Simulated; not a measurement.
# Na4Mg2Pb2, HSE06: a self-consistent calculation at fixed positions

Program: an electronic-structure code (development build), plane waves with its own PAW datasets. The cell matches entry 4338303 of the Crystallography Open Database, at 0.975 times its volume per atom.

## Input

Lengths are in Å, energies in eV and positions fractional. Keys for the starting density, mixing and convergence are left out.

```yaml
crystal:
  lattice:
    - [5.066709, 0.0, 0.0]
    - [-2.533355, 4.387899, 0.0]
    - [0.0, 0.0, 10.084834]
  atoms:
    - { symbol: Na, position: [0.3333, 0.6667, 0.5808] }
    - { symbol: Na, position: [0.6666, 0.3333, 0.0808] }
    - { symbol: Na, position: [0.3333, 0.6667, 0.9192] }
    - { symbol: Na, position: [0.6667, 0.3334, 0.4192] }
    - { symbol: Mg, position: [0.0, 0.0, 0.25] }
    - { symbol: Mg, position: [0.0, 0.0, 0.75] }
    - { symbol: Pb, position: [0.3333, 0.6667, 0.25] }
    - { symbol: Pb, position: [0.6666, 0.3333, 0.75] }
kpoints:
  mp_grid: { grid: [3, 3, 1], shift: [0, 0, 0] }
magnetization:
  spin_polarized: false
scf:
  occupations: { method: fermi_dirac, width: 0.0568 }
hamiltonian:
  pseudopotentials: { kind: paw }
  xc: hse06
basis:
  ecutwfc: 420
```

## Result

The hybrid ran on the mesh above. Its free energy and density were then corrected to a 4×4×2 mesh, by adding the change that a PBE run showed between the two meshes.

- Free energy: -33615.8287 eV per cell, -4201.9786 eV per atom (its zero depends on the PAW datasets)
- Valence electrons: 84
- k-points at the start of the run: 5
- Spin: not polarised

Electrons near each atom are the smooth valence density's integral over a sphere (radii in Å: Na 1.40, Mg 1.40, Pb 1.40). The spheres may overlap, only waves up to 11 Å⁻¹ are summed, and the values aren't ionic charges.

| Atom | Electrons |
|---|---|
| Na 1 | 8.26 |
| Na 2 | 8.26 |
| Na 3 | 8.26 |
| Na 4 | 8.26 |
| Mg 5 | 8.85 |
| Mg 6 | 8.85 |
| Pb 7 | 12.19 |
| Pb 8 | 12.19 |

Long-wave Fourier components of the smooth valence density, as its integral over the cell times exp(-iG·r), in electrons:

| h k l | d, Å | Re | Im |
|---|---|---|---|
| 0 0 2 | 5.042 | -22.9 | 0.00 |
| 0 1 0 | 4.388 | -9.18 | 0.00 |
| 1 -1 0 | 4.388 | -9.19 | -0.01 |
| 1 0 0 | 4.388 | -9.19 | -0.01 |
| 0 1 1 | 4.024 | 4.54 | 0.00 |
| 0 1 -1 | 4.024 | -4.53 | 0.00 |
| 1 -1 1 | 4.024 | 4.53 | 0.00 |
| 1 -1 -1 | 4.024 | -4.53 | 0.00 |
| 1 0 1 | 4.024 | -4.53 | -0.01 |
| 1 0 -1 | 4.024 | 4.53 | 0.00 |
| 0 1 2 | 3.310 | -13.8 | 0.00 |
| 0 1 -2 | 3.310 | -13.8 | 0.00 |
| 1 -1 2 | 3.310 | -13.8 | 0.00 |
| 1 -1 -2 | 3.310 | -13.8 | 0.00 |

This state isn't known to be the ground state.
